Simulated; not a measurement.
# Pt4Zr4Ge4, a composed functional: a self-consistent calculation at fixed positions

Program: an electronic-structure code (development build), plane waves with its own PAW datasets. The cell is strained, with displaced atoms. It was generated, and needn't be a real material.

## Input

Lengths are in Å, energies in eV and positions fractional. Keys for the starting density, mixing and convergence are left out.

```yaml
crystal:
  lattice:
    - [6.577868, 0.027725, -0.100459]
    - [0.016553, 3.992044, -0.003634]
    - [-0.115648, -0.007008, 7.786009]
  atoms:
    - { symbol: Pt, position: [0.151587, 0.2642, 0.04865] }
    - { symbol: Pt, position: [0.367945, 0.741806, 0.55745] }
    - { symbol: Pt, position: [0.646745, 0.259399, 0.436255] }
    - { symbol: Pt, position: [0.851792, 0.74446, 0.939208] }
    - { symbol: Zr, position: [0.018304, 0.227212, 0.6853] }
    - { symbol: Zr, position: [0.471176, 0.763211, 0.171666] }
    - { symbol: Zr, position: [0.527816, 0.242509, 0.813752] }
    - { symbol: Zr, position: [0.978812, 0.752382, 0.31251] }
    - { symbol: Ge, position: [0.274102, 0.259305, 0.387613] }
    - { symbol: Ge, position: [0.239379, 0.744742, 0.879046] }
    - { symbol: Ge, position: [0.760016, 0.250341, 0.123203] }
    - { symbol: Ge, position: [0.742305, 0.765204, 0.620842] }
kpoints:
  mp_grid: { grid: [3, 5, 3], shift: [0.0, 0.5, 0.5] }
magnetization:
  spin_polarized: false
scf:
  occupations: { method: gaussian, width: 0.1404 }
  lower_state_search: "off"
hamiltonian:
  pseudopotentials: { kind: paw }
  xc: { exchange: pbe, correlation: none }
basis:
  ecutwfc: 420
```

## Result

- Free energy: -83098.4317 eV per cell, -6924.8693 eV per atom (its zero depends on the PAW datasets)
- Energy extrapolated to zero smearing: -83098.4272 eV per cell
- Valence electrons: 176
- k-points at the start of the run: 23
- Spin: not polarised

Electrons near each atom are the smooth valence density's integral over a sphere (radii in Å: Pt 1.40, Zr 1.40, Ge 1.40). The spheres may overlap, only waves up to 11 Å⁻¹ are summed, and the values aren't ionic charges.

| Atom | Electrons |
|---|---|
| Pt 1 | 17.21 |
| Pt 2 | 17.27 |
| Pt 3 | 17.27 |
| Pt 4 | 17.25 |
| Zr 5 | 10.06 |
| Zr 6 | 10.04 |
| Zr 7 | 10.03 |
| Zr 8 | 9.98 |
| Ge 9 | 13.49 |
| Ge 10 | 13.54 |
| Ge 11 | 13.46 |
| Ge 12 | 13.54 |

Long-wave Fourier components of the smooth valence density, as the integral over the cell of the density times exp(-iG·r), in electrons:

| h k l | d, Å | Re | Im |
|---|---|---|---|
| 0 0 1 | 7.783 | 0.72 | 1.33 |
| 1 0 0 | 6.575 | -2.38 | 1.00 |
| 1 0 -1 | 5.099 | 22.1 | -2.22 |
| 1 0 1 | 4.950 | 22.5 | -0.03 |
| 0 1 0 | 3.992 | -0.86 | 0.06 |
| 0 0 2 | 3.892 | 22.4 | 1.16 |
| 0 1 -1 | 3.554 | 20.1 | -1.08 |
| 0 1 1 | 3.550 | -21.6 | 2.40 |
| 1 1 0 | 3.425 | 0.10 | 2.75 |
| 1 -1 0 | 3.400 | 0.29 | 1.68 |
| 1 0 -2 | 3.394 | -14.5 | -3.39 |
| 1 0 2 | 3.306 | 11.5 | -1.92 |
| 2 0 0 | 3.288 | -26.7 | 2.85 |
| 1 1 -1 | 3.155 | -6.27 | 0.08 |

This state isn't known to be the ground state.
